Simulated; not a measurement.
# Ni2P2O6, PBEsol +U: a self-consistent calculation at fixed positions

Program: an electronic-structure code (development build), plane waves with its own PAW datasets. The cell is a known structure type with other elements put in, then strained and with its atoms displaced. It was generated, and needn't be a real material.

## Input

Lengths are in Å, energies in eV and positions fractional. Keys for the starting density, mixing and convergence are left out.

```yaml
crystal:
  lattice:
    - [2.509417, -1.637975, -4.182002]
    - [0.104398, 2.941633, -4.153422]
    - [3.241515, 1.708686, 4.093698]
  atoms:
    - { symbol: Ni, position: [0.329756, 0.395685, 0.070299], spin: 2.0 }
    - { symbol: Ni, position: [0.602959, 0.65056, 0.95054], spin: 2.0 }
    - { symbol: P, position: [0.155453, 0.116387, 0.431974] }
    - { symbol: P, position: [0.845401, 0.853331, 0.573857] }
    - { symbol: O, position: [0.527594, 0.935106, 0.727459] }
    - { symbol: O, position: [0.247311, 0.573612, 0.739926] }
    - { symbol: O, position: [0.988311, 0.213634, 0.757154] }
    - { symbol: O, position: [0.463729, 0.026675, 0.260196] }
    - { symbol: O, position: [0.750348, 0.480903, 0.273256] }
    - { symbol: O, position: [0.097367, 0.729336, 0.257676] }
kpoints:
  mp_grid: { grid: [4, 4, 4], shift: [0.0, 0.0, 0.0] }
magnetization:
  spin_polarized: true
scf:
  occupations: { method: fermi_dirac }
hamiltonian:
  pseudopotentials: { kind: paw }
  xc: pbesol
  hubbard:
    projectors: all-electron-ortho-atomic
    sites: [{ species: Ni, l: d, u: 4.45, j: 0.85 }]
    double_counting: amf
basis:
  ecutwfc: 420
```

## Result

- Free energy: -16449.0501 eV per cell, -1644.9050 eV per atom (its zero depends on the PAW datasets)
- Energy extrapolated to zero smearing: -16448.9929 eV per cell
- Valence electrons: 82
- k-points at the start of the run: 36
- Spin: collinear
- Total spin moment of the cell: about 2.8 μB

Electrons near each atom are the smooth valence density's integral over a sphere (radii in Å: Ni 1.38, P 1.39, O 0.95). The spheres may overlap, only waves up to 11 Å⁻¹ are summed, and the values aren't ionic charges. The spin moments are the program's own, from other spheres that don't overlap.

| Atom | Electrons | Spin moment, μB |
|---|---|---|
| Ni 1 | 17.84 | 1.43 |
| Ni 2 | 17.76 | 1.49 |
| P 3 | 4.70 | -0.07 |
| P 4 | 4.73 | -0.07 |
| O 5 | 5.59 | -0.04 |
| O 6 | 5.64 | -0.01 |
| O 7 | 5.55 | -0.08 |
| O 8 | 5.61 | -0.04 |
| O 9 | 5.58 | -0.07 |
| O 10 | 5.70 | -0.03 |

Long-wave Fourier components of the smooth valence density, as its integral over the cell times exp(-iG·r), in electrons:

| h k l | d, Å | Re | Im |
|---|---|---|---|
| 0 0 1 | 4.812 | 21.4 | -1.83 |
| 1 0 0 | 4.322 | -17.1 | -7.14 |
| 0 1 0 | 4.278 | -16.9 | 6.40 |
| 1 1 -1 | 4.146 | -10.1 | -2.17 |
| 1 1 0 | 3.868 | -6.91 | -2.54 |
| 1 0 -1 | 3.757 | -13.7 | -3.90 |
| 0 1 -1 | 3.731 | -16.5 | -1.77 |
| 1 0 1 | 2.856 | -20.3 | -2.82 |
| 0 1 1 | 2.842 | -22.0 | 5.81 |
| 1 1 -2 | 2.713 | -19.5 | -3.12 |
| 1 -1 0 | 2.586 | 13.9 | 9.77 |
| 2 1 -1 | 2.568 | 14.5 | 10.2 |
| 1 2 -1 | 2.542 | 14.2 | 0.80 |
| 1 1 1 | 2.485 | 7.57 | 0.82 |

This state isn't known to be the ground state.
